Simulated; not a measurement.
# Sb4Ho4Sn4, r2SCAN: a self-consistent calculation at fixed positions

Program: an electronic-structure code (development build), plane waves with its own PAW datasets. The cell is a known structure type with other elements put in, at an estimated volume. It was generated, and needn't be a real material.

## Input

Lengths are in Å, energies in eV and positions fractional. Keys for the starting density, mixing and convergence are left out.

```yaml
crystal:
  lattice:
    - [-5.840752, 0.0, 0.0]
    - [2.920376, 0.0, 10.188756]
    - [2.920376, 5.237758, 0.0]
  atoms:
    - { symbol: Sb, position: [0.54823, 0.09646, 0.25] }
    - { symbol: Sb, position: [0.70177, 0.40354, 0.25] }
    - { symbol: Sb, position: [0.45177, 0.90354, 0.75] }
    - { symbol: Sb, position: [0.29823, 0.59646, 0.75] }
    - { symbol: Ho, position: [0.99921, 0.99842, 0.25] }
    - { symbol: Ho, position: [0.25079, 0.50158, 0.25] }
    - { symbol: Ho, position: [0.00079, 0.00158, 0.75] }
    - { symbol: Ho, position: [0.74921, 0.49842, 0.75] }
    - { symbol: Sn, position: [0.2952, 0.25, 0.5904] }
    - { symbol: Sn, position: [0.9548, 0.25, 0.9096] }
    - { symbol: Sn, position: [0.7048, 0.75, 0.4096] }
    - { symbol: Sn, position: [0.0452, 0.75, 0.0904] }
kpoints:
  mp_grid: { grid: [4, 2, 4], shift: [0.0, 0.5, 0.0] }
magnetization:
  spin_polarized: false
scf:
  occupations: { method: fermi_dirac }
  lower_state_search: standard
hamiltonian:
  pseudopotentials: { kind: paw }
  xc: r2scan
basis:
  ecutwfc: 500
```

## Result

- Free energy: -95466.5603 eV per cell, -7955.5467 eV per atom (its zero depends on the PAW datasets)
- Energy extrapolated to zero smearing: -95465.8499 eV per cell
- Valence electrons: 200
- k-points at the start of the run: 16 (the crystal's symmetry wasn't imposed)
- Spin: not polarised

Electrons near each atom are the smooth valence density's integral over a sphere (radii in Å: Sb 1.40, Ho 1.40, Sn 1.40). The spheres may overlap, only waves up to 11 Å⁻¹ are summed, and the values aren't ionic charges.

| Atom | Electrons |
|---|---|
| Sb 1 | 13.12 |
| Sb 2 | 13.12 |
| Sb 3 | 13.12 |
| Sb 4 | 13.12 |
| Ho 5 | 19.10 |
| Ho 6 | 19.10 |
| Ho 7 | 19.10 |
| Ho 8 | 19.10 |
| Sn 9 | 12.25 |
| Sn 10 | 12.25 |
| Sn 11 | 12.25 |
| Sn 12 | 12.25 |

Long-wave Fourier components of the smooth valence density, as its integral over the cell times exp(-iG·r), in electrons:

| h k l | d, Å | Re | Im |
|---|---|---|---|
| 0 2 0 | 5.094 | 42.2 | 0.00 |
| 1 0 0 | 4.949 | 19.6 | 0.01 |
| 1 0 -1 | 4.949 | 19.6 | 0.01 |
| 1 -1 0 | 4.949 | 19.6 | 0.01 |
| 1 -1 -1 | 4.949 | -19.6 | -0.01 |
| 0 1 1 | 4.658 | -2.67 | 0.00 |
| 0 1 -1 | 4.658 | 2.67 | 0.00 |
| 1 1 0 | 4.079 | 22.8 | 0.01 |
| 1 1 -1 | 4.079 | -22.8 | -0.01 |
| 1 -2 0 | 4.079 | 22.8 | 0.01 |
| 1 -2 -1 | 4.079 | 22.8 | 0.01 |
| 1 2 0 | 3.184 | -3.99 | 0.01 |
| 1 2 -1 | 3.184 | -3.99 | 0.01 |
| 1 -3 0 | 3.184 | -4.00 | 0.01 |

This state isn't known to be the ground state.
